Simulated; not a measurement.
# F6PtZn, r2SCAN: a self-consistent calculation at fixed positions

Program: an electronic-structure code (development build), plane waves with its own PAW datasets. The cell is a known structure type with other elements put in, at an estimated volume. It was generated, and needn't be a real material.

## Input

Lengths are in Å, energies in eV and positions fractional. Keys for the starting density, mixing and convergence are left out.

```yaml
crystal:
  lattice:
    - [2.468441, 4.275459, 0.0]
    - [-2.468441, 4.275459, 0.0]
    - [0.0, -2.850306, 4.551236]
  atoms:
    - { symbol: F, position: [0.244, 0.624, 0.775] }
    - { symbol: F, position: [0.907, 0.244, 0.775] }
    - { symbol: F, position: [0.624, 0.907, 0.775] }
    - { symbol: F, position: [0.756, 0.376, 0.225] }
    - { symbol: F, position: [0.093, 0.756, 0.225] }
    - { symbol: F, position: [0.376, 0.093, 0.225] }
    - { symbol: Pt, position: [0.0, 0.0, 0.0] }
    - { symbol: Zn, position: [0.5, 0.5, 0.5] }
kpoints:
  mp_grid: { grid: [5, 5, 4], shift: [0.5, 0.5, 0.5] }
magnetization:
  spin_polarized: false
scf:
  occupations: { method: fermi_dirac, width: 0.0176 }
  lower_state_search: "off"
hamiltonian:
  pseudopotentials: { kind: paw }
  xc: r2scan
basis:
  ecutwfc: 500
```

## Result

- Free energy: -20718.2780 eV per cell, -2589.7848 eV per atom (its zero depends on the PAW datasets)
- Energy extrapolated to zero smearing: -20718.2780 eV per cell
- Valence electrons: 72
- k-points at the start of the run: 50
- Spin: not polarised

Electrons near each atom are the smooth valence density's integral over a sphere (radii in Å: F 0.96, Pt 1.40, Zn 1.40). The spheres may overlap, only waves up to 11 Å⁻¹ are summed, and the values aren't ionic charges.

| Atom | Electrons |
|---|---|
| F 1 | 6.82 |
| F 2 | 6.82 |
| F 3 | 6.82 |
| F 4 | 6.82 |
| F 5 | 6.82 |
| F 6 | 6.82 |
| Pt 7 | 18.58 |
| Zn 8 | 11.27 |

Long-wave Fourier components of the smooth valence density, as its integral over the cell times exp(-iG·r), in electrons:

| h k l | d, Å | Re | Im |
|---|---|---|---|
| 0 0 1 | 4.551 | 9.96 | 0.00 |
| 0 1 0 | 4.080 | 5.58 | 0.00 |
| 1 0 0 | 4.080 | 5.58 | 0.00 |
| 1 1 -1 | 4.080 | 5.58 | 0.00 |
| 0 1 -1 | 3.623 | 24.5 | 0.00 |
| 1 0 -1 | 3.623 | 24.5 | 0.00 |
| 1 1 0 | 3.623 | 24.5 | 0.00 |
| 0 1 1 | 2.668 | 15.0 | 0.00 |
| 1 0 1 | 2.668 | 15.0 | 0.00 |
| 1 1 -2 | 2.668 | 15.0 | 0.00 |
| 1 2 -1 | 2.468 | 2.21 | 0.00 |
| 1 -1 0 | 2.468 | 2.21 | 0.00 |
| 2 1 -1 | 2.468 | 2.22 | 0.00 |
| 0 1 -2 | 2.301 | 0.04 | 0.00 |

This state isn't known to be the ground state.
